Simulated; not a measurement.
# C2H2F3, r2SCAN: a self-consistent calculation at fixed positions

Program: an electronic-structure code (development build), plane waves with its own PAW datasets. The system is an isolated atom, molecule or cluster in a periodic box.

## Input

Lengths are in Å, energies in eV and positions fractional. Keys for the starting density, mixing and convergence are left out.

```yaml
crystal:
  lattice:
    - [11.384003, 0.0, 0.0]
    - [0.0, 12.433508, 0.0]
    - [0.0, 0.0, 12.605865]
  atoms:
    - { symbol: C, position: [0.503324369, 0.557879733, 0.476186197], spin: 1.0 }
    - { symbol: C, position: [0.51747734, 0.445640007, 0.525333424] }
    - { symbol: H, position: [0.444860578, 0.603948424, 0.523823163] }
    - { symbol: F, position: [0.460818392, 0.54805406, 0.374900626] }
    - { symbol: F, position: [0.558951761, 0.457268271, 0.625099374] }
    - { symbol: H, position: [0.580850964, 0.401983034, 0.476699785] }
    - { symbol: F, position: [0.419149036, 0.396051576, 0.522080727] }
kpoints:
  mp_grid: { grid: [1, 1, 1], shift: [0.0, 0.0, 0.0] }
magnetization:
  spin_polarized: true
scf:
  occupations: { method: gaussian, width: 0.1593 }
hamiltonian:
  pseudopotentials: { kind: paw }
  xc: r2scan
basis:
  ecutwfc: 500
```

## Result

- Free energy: -2960.7542 eV per cell, -422.9649 eV per atom (its zero depends on the PAW datasets)
- Energy extrapolated to zero smearing: -2960.7542 eV per cell
- Valence electrons: 31
- k-points at the start of the run: 1
- Spin: collinear
- Total spin moment of the cell: about 1.0 μB

Electrons near each atom are the smooth valence density's integral over a sphere (radii in Å: C 1.06, H 0.66, F 0.96). The spheres may overlap, only waves up to 11 Å⁻¹ are summed, and the values aren't ionic charges. The spin moments are the program's own, from other spheres that don't overlap.

| Atom | Electrons | Spin moment, μB |
|---|---|---|
| C 1 | 4.54 | 0.17 |
| C 2 | 5.62 | 0.00 |
| H 3 | 0.91 | 0.01 |
| F 4 | 6.83 | 0.08 |
| F 5 | 6.88 | 0.00 |
| H 6 | 0.91 | 0.00 |
| F 7 | 6.96 | 0.03 |

Long-wave Fourier components of the smooth valence density, as its integral over the cell times exp(-iG·r), in electrons:

| h k l | d, Å | Re | Im |
|---|---|---|---|
| 0 0 1 | 12.606 | -26.0 | 0.99 |
| 0 1 0 | 12.434 | -27.5 | -3.87 |
| 1 0 0 | 11.384 | -28.4 | -1.92 |
| 0 1 1 | 8.852 | 26.4 | 3.00 |
| 0 1 -1 | 8.852 | 19.3 | 4.66 |
| 1 0 1 | 8.449 | 21.4 | 1.44 |
| 1 0 -1 | 8.449 | 26.3 | 2.78 |
| 1 1 0 | 8.396 | 24.9 | 4.43 |
| 1 -1 0 | 8.396 | 25.6 | -1.90 |
| 1 1 1 | 6.988 | -21.2 | -4.23 |
| 1 1 -1 | 6.988 | -19.4 | -5.03 |
| 1 -1 1 | 6.988 | -16.0 | 2.38 |
| 1 -1 -1 | 6.988 | -27.4 | 1.00 |
| 0 0 2 | 6.303 | 14.4 | -1.86 |

This state isn't known to be the ground state.
